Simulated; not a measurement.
# Pb2Ni3Se2, PBE: a self-consistent calculation at fixed positions

Program: an electronic-structure code (development build), plane waves with its own PAW datasets. The cell is a known structure type with other elements put in, at an estimated volume. It was generated, and needn't be a real material.

## Input

Lengths are in Å, energies in eV and positions fractional. Keys for the starting density, mixing and convergence are left out.

```yaml
crystal:
  lattice:
    - [2.896643, -1.672375, -4.730192]
    - [0.0, 3.34476, -4.730192]
    - [2.896643, 1.672375, 4.730192]
  atoms:
    - { symbol: Pb, position: [0.0, 0.0, 0.0] }
    - { symbol: Pb, position: [0.5, 0.5, 0.5] }
    - { symbol: Ni, position: [0.5, 0.0, 0.5] }
    - { symbol: Ni, position: [0.0, 0.5, 0.5] }
    - { symbol: Ni, position: [0.0, 0.0, 0.5] }
    - { symbol: Se, position: [0.285, 0.285, 0.855] }
    - { symbol: Se, position: [0.715, 0.715, 0.145] }
kpoints:
  mp_grid: { grid: [4, 4, 4], shift: [0.0, 0.0, 0.0] }
magnetization:
  spin_polarized: false
scf:
  occupations: { method: gaussian, width: 0.0231 }
  lower_state_search: "off"
hamiltonian:
  pseudopotentials: { kind: paw }
  xc: pbe
basis:
  ecutwfc: 420
```

## Result

- Free energy: -52271.6630 eV per cell, -7467.3804 eV per atom (its zero depends on the PAW datasets)
- Energy extrapolated to zero smearing: -52271.6615 eV per cell
- Valence electrons: 114
- k-points at the start of the run: 13
- Spin: not polarised

Electrons near each atom are the smooth valence density's integral over a sphere (radii in Å: Pb 1.40, Ni 1.38, Se 1.40). The spheres may overlap, only waves up to 11 Å⁻¹ are summed, and the values aren't ionic charges.

| Atom | Electrons |
|---|---|
| Pb 1 | 11.93 |
| Pb 2 | 11.98 |
| Ni 3 | 17.62 |
| Ni 4 | 17.62 |
| Ni 5 | 17.62 |
| Se 6 | 15.14 |
| Se 7 | 15.14 |

Long-wave Fourier components of the smooth valence density, as its integral over the cell times exp(-iG·r), in electrons:

| h k l | d, Å | Re | Im |
|---|---|---|---|
| 0 0 1 | 4.730 | -31.3 | 0.00 |
| 1 1 -1 | 4.730 | 10.1 | 0.00 |
| 0 1 0 | 4.730 | 10.1 | 0.00 |
| 1 0 0 | 4.730 | 10.1 | 0.00 |
| 1 1 0 | 4.096 | -19.1 | 0.00 |
| 0 1 -1 | 4.096 | -19.1 | 0.00 |
| 1 0 -1 | 4.096 | -19.1 | 0.00 |
| 0 1 1 | 2.897 | 14.5 | 0.00 |
| 1 0 1 | 2.897 | 14.5 | 0.00 |
| 1 1 -2 | 2.897 | 14.5 | 0.00 |
| 2 1 -1 | 2.897 | 22.1 | 0.00 |
| 1 2 -1 | 2.897 | 22.1 | 0.00 |
| 1 -1 0 | 2.897 | 22.1 | 0.00 |
| 0 1 -2 | 2.470 | -4.72 | 0.00 |

This state isn't known to be the ground state.
